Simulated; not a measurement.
# CsClO3, PBE: a self-consistent calculation at fixed positions

Program: an electronic-structure code (development build), plane waves with its own PAW datasets. The cell is strained, with displaced atoms. It was generated, and needn't be a real material.

## Input

Lengths are in Å, energies in eV and positions fractional. Keys for the starting density, mixing and convergence are left out.

```yaml
crystal:
  lattice:
    - [3.176271, 1.771823, 2.597834]
    - [-3.235317, 1.856049, 2.609997]
    - [0.043419, -3.650392, 2.619094]
  atoms:
    - { symbol: Cs, position: [0.994445, 0.994953, 0.009113] }
    - { symbol: Cl, position: [0.4699, 0.467928, 0.477807] }
    - { symbol: O, position: [0.5221, 0.163084, 0.532991] }
    - { symbol: O, position: [0.516917, 0.522709, 0.143124] }
    - { symbol: O, position: [0.146437, 0.522399, 0.519596] }
kpoints:
  mp_grid: { grid: [4, 4, 4], shift: [0.0, 0.0, 0.0] }
magnetization:
  spin_polarized: false
scf:
  occupations: { method: fermi_dirac }
  lower_state_search: "off"
hamiltonian:
  pseudopotentials: { kind: paw }
  xc: pbe
basis:
  ecutwfc: 420
```

## Result

- Free energy: -8448.4949 eV per cell, -1689.6990 eV per atom (its zero depends on the PAW datasets)
- Energy extrapolated to zero smearing: -8448.4949 eV per cell
- Valence electrons: 34
- k-points at the start of the run: 36
- Spin: not polarised

Electrons near each atom are the smooth valence density's integral over a sphere (radii in Å: Cs 1.40, Cl 1.28, O 0.95). The spheres may overlap, only waves up to 11 Å⁻¹ are summed, and the values aren't ionic charges.

| Atom | Electrons |
|---|---|
| Cs 1 | 6.71 |
| Cl 2 | 9.19 |
| O 3 | 5.98 |
| O 4 | 5.82 |
| O 5 | 5.91 |

Long-wave Fourier components of the smooth valence density, as the integral over the cell of the density times exp(-iG·r), in electrons:

| h k l | d, Å | Re | Im |
|---|---|---|---|
| 0 1 0 | 4.552 | -7.14 | -3.77 |
| 0 0 1 | 4.492 | -6.51 | -3.35 |
| 1 0 0 | 4.468 | -6.66 | -3.58 |
| 1 0 1 | 3.206 | 6.19 | 7.29 |
| 1 -1 0 | 3.205 | 5.20 | -0.19 |
| 0 1 -1 | 3.203 | 4.86 | 0.61 |
| 0 1 1 | 3.191 | 7.19 | 8.08 |
| 1 1 0 | 3.173 | 6.87 | 8.50 |
| 1 0 -1 | 3.131 | 4.69 | 0.78 |
| 1 -1 1 | 2.633 | 7.94 | -4.11 |
| 1 1 1 | 2.609 | 3.88 | -12.4 |
| 1 -1 -1 | 2.585 | 6.97 | 4.74 |
| 1 1 -1 | 2.574 | 7.45 | -4.33 |
| 0 2 0 | 2.276 | 8.14 | -4.47 |

This state isn't known to be the ground state.
